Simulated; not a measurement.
# As2Sb2Na4, PBE: a self-consistent calculation at fixed positions

Program: an electronic-structure code (development build), plane waves with its own PAW datasets. The cell is a known structure type with other elements put in, then strained and with its atoms displaced. It was generated, and needn't be a real material.

## Input

Lengths are in Å, energies in eV and positions fractional. Keys for the starting density, mixing and convergence are left out.

```yaml
crystal:
  lattice:
    - [4.90024, 3.848238, 0.001979]
    - [4.753919, -3.668694, 0.031047]
    - [-0.020789, 0.022452, -5.83042]
  atoms:
    - { symbol: As, position: [0.133745, 0.828997, 0.804922] }
    - { symbol: As, position: [0.828548, 0.139907, 0.253825] }
    - { symbol: Sb, position: [0.491747, 0.465547, 0.005135] }
    - { symbol: Sb, position: [0.489617, 0.463575, 0.484158] }
    - { symbol: Na, position: [0.632827, 0.990697, 0.784675] }
    - { symbol: Na, position: [0.352493, 0.975096, 0.296993] }
    - { symbol: Na, position: [0.0004, 0.656317, 0.30789] }
    - { symbol: Na, position: [0.99354, 0.341225, 0.708306] }
kpoints:
  mp_grid: { grid: [3, 3, 3], shift: [0.5, 0.0, 0.5] }
magnetization:
  spin_polarized: false
scf:
  occupations: { method: methfessel_paxton, width: 0.0565 }
  lower_state_search: "off"
hamiltonian:
  pseudopotentials: { kind: paw }
  xc: pbe
basis:
  ecutwfc: 420
```

## Result

- Free energy: -28627.7002 eV per cell, -3578.4625 eV per atom (its zero depends on the PAW datasets)
- Energy extrapolated to zero smearing: -28627.6994 eV per cell
- Valence electrons: 96
- k-points at the start of the run: 14
- Spin: not polarised

Electrons near each atom are the smooth valence density's integral over a sphere (radii in Å: As 1.40, Sb 1.40, Na 1.40). The spheres may overlap, only waves up to 11 Å⁻¹ are summed, and the values aren't ionic charges.

| Atom | Electrons |
|---|---|
| As 1 | 13.81 |
| As 2 | 13.88 |
| Sb 3 | 13.07 |
| Sb 4 | 13.12 |
| Na 5 | 8.26 |
| Na 6 | 8.23 |
| Na 7 | 8.26 |
| Na 8 | 8.24 |

Long-wave Fourier components of the smooth valence density, as its integral over the cell times exp(-iG·r), in electrons:

| h k l | d, Å | Re | Im |
|---|---|---|---|
| 1 0 0 | 6.040 | -4.39 | 0.13 |
| 0 0 1 | 5.830 | -1.29 | -2.03 |
| 0 1 0 | 5.821 | -2.77 | -2.51 |
| 1 1 0 | 4.824 | 30.3 | 10.4 |
| 1 0 1 | 4.199 | 5.77 | 2.67 |
| 1 0 -1 | 4.191 | -9.41 | -3.24 |
| 0 1 -1 | 4.141 | 10.7 | 3.75 |
| 0 1 1 | 4.098 | -3.31 | 2.41 |
| 1 -1 0 | 3.756 | -5.27 | -3.07 |
| 1 1 -1 | 3.730 | 5.06 | 6.64 |
| 1 1 1 | 3.704 | 6.48 | -0.65 |
| 1 -1 1 | 3.169 | 0.31 | -0.85 |
| 1 -1 -1 | 3.146 | 3.18 | -0.17 |
| 2 0 0 | 3.020 | 21.7 | 0.74 |

This state isn't known to be the ground state.
